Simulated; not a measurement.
# Nd4Fe4Li4, PBE +U: a self-consistent calculation at fixed positions

Program: an electronic-structure code (development build), plane waves with its own PAW datasets. The cell is a known structure type with other elements put in, at an estimated volume. It was generated, and needn't be a real material.

## Input

Lengths are in Å, energies in eV and positions fractional. Keys for the starting density, mixing and convergence are left out.

```yaml
crystal:
  lattice:
    - [4.06412411, 4.06412411, 0.0]
    - [4.06412411, -4.06412411, 0.0]
    - [0.0, 0.0, 6.81176083]
  atoms:
    - { symbol: Nd, position: [0.25, 0.0, 0.23626], spin: 3.0 }
    - { symbol: Nd, position: [0.75, 0.5, 0.23626], spin: 3.0 }
    - { symbol: Nd, position: [0.25, 0.5, 0.76374], spin: 3.0 }
    - { symbol: Nd, position: [0.75, 0.0, 0.76374], spin: 3.0 }
    - { symbol: Fe, position: [0.0, 0.75, 0.0], spin: 4.0 }
    - { symbol: Fe, position: [0.5, 0.25, 0.0], spin: 4.0 }
    - { symbol: Fe, position: [0.0, 0.25, 0.0], spin: 4.0 }
    - { symbol: Fe, position: [0.5, 0.75, 0.0], spin: 4.0 }
    - { symbol: Li, position: [0.25, 0.0, 0.655] }
    - { symbol: Li, position: [0.75, 0.5, 0.655] }
    - { symbol: Li, position: [0.25, 0.5, 0.345] }
    - { symbol: Li, position: [0.75, 0.0, 0.345] }
kpoints:
  mp_grid: { grid: [3, 3, 3], shift: [0.0, 0.0, 0.0] }
magnetization:
  spin_polarized: true
scf:
  occupations: { method: cold, width: 0.0214 }
hamiltonian:
  pseudopotentials: { kind: paw }
  xc: pbe
  hubbard:
    projectors: all-electron-ortho-atomic
    sites:
      - { species: Fe, l: d, u_eff: 4.25 }
      - { species: Nd, l: f, u_eff: 4.55 }
basis:
  ecutwfc: 420
```

## Result

- Free energy: -48043.2915 eV per cell, -4003.6076 eV per atom (its zero depends on the PAW datasets)
- Energy extrapolated to zero smearing: -48043.2912 eV per cell
- Valence electrons: 132
- k-points at the start of the run: 14 (the crystal's symmetry wasn't imposed)
- Spin: collinear
- Total spin moment of the cell: about -3.9 μB

Electrons near each atom are the smooth valence density's integral over a sphere (radii in Å: Nd 1.40, Fe 1.40, Li 1.40). The spheres may overlap, only waves up to 11 Å⁻¹ are summed, and the values aren't ionic charges. The spin moments are the program's own, from other spheres that don't overlap.

| Atom | Electrons | Spin moment, μB |
|---|---|---|
| Nd 1 | 11.82 | -3.07 |
| Nd 2 | 11.82 | -3.07 |
| Nd 3 | 11.82 | -3.07 |
| Nd 4 | 11.82 | -3.07 |
| Fe 5 | 15.81 | 2.49 |
| Fe 6 | 15.81 | 2.49 |
| Fe 7 | 15.81 | 2.49 |
| Fe 8 | 15.81 | 2.49 |
| Li 9 | 2.76 | -0.06 |
| Li 10 | 2.76 | -0.06 |
| Li 11 | 2.76 | -0.06 |
| Li 12 | 2.76 | -0.06 |

Long-wave Fourier components of the smooth valence density, as its integral over the cell times exp(-iG·r), in electrons:

| h k l | d, Å | Re | Im |
|---|---|---|---|
| 0 0 1 | 6.812 | 57.8 | 0.00 |
| 0 1 1 | 4.393 | 0.06 | 0.00 |
| 0 1 -1 | 4.393 | -0.06 | 0.00 |
| 1 1 1 | 3.490 | -24.1 | 0.00 |
| 1 1 -1 | 3.490 | 24.1 | 0.00 |
| 1 -1 1 | 3.490 | -24.1 | 0.00 |
| 1 -1 -1 | 3.490 | 24.1 | 0.00 |
| 0 0 2 | 3.406 | 16.5 | 0.00 |
| 0 2 0 | 2.874 | -13.2 | 0.00 |
| 2 0 0 | 2.874 | 13.2 | 0.00 |
| 0 2 1 | 2.648 | -44.0 | 0.00 |
| 0 2 -1 | 2.648 | -44.0 | 0.00 |
| 2 0 1 | 2.648 | 44.0 | 0.00 |
| 2 0 -1 | 2.648 | 44.0 | 0.00 |

A later search on this cell and these settings reached a lower state, so the state above isn't the ground state. An open f shell has many self-consistent states, and a run often ends in a higher one.
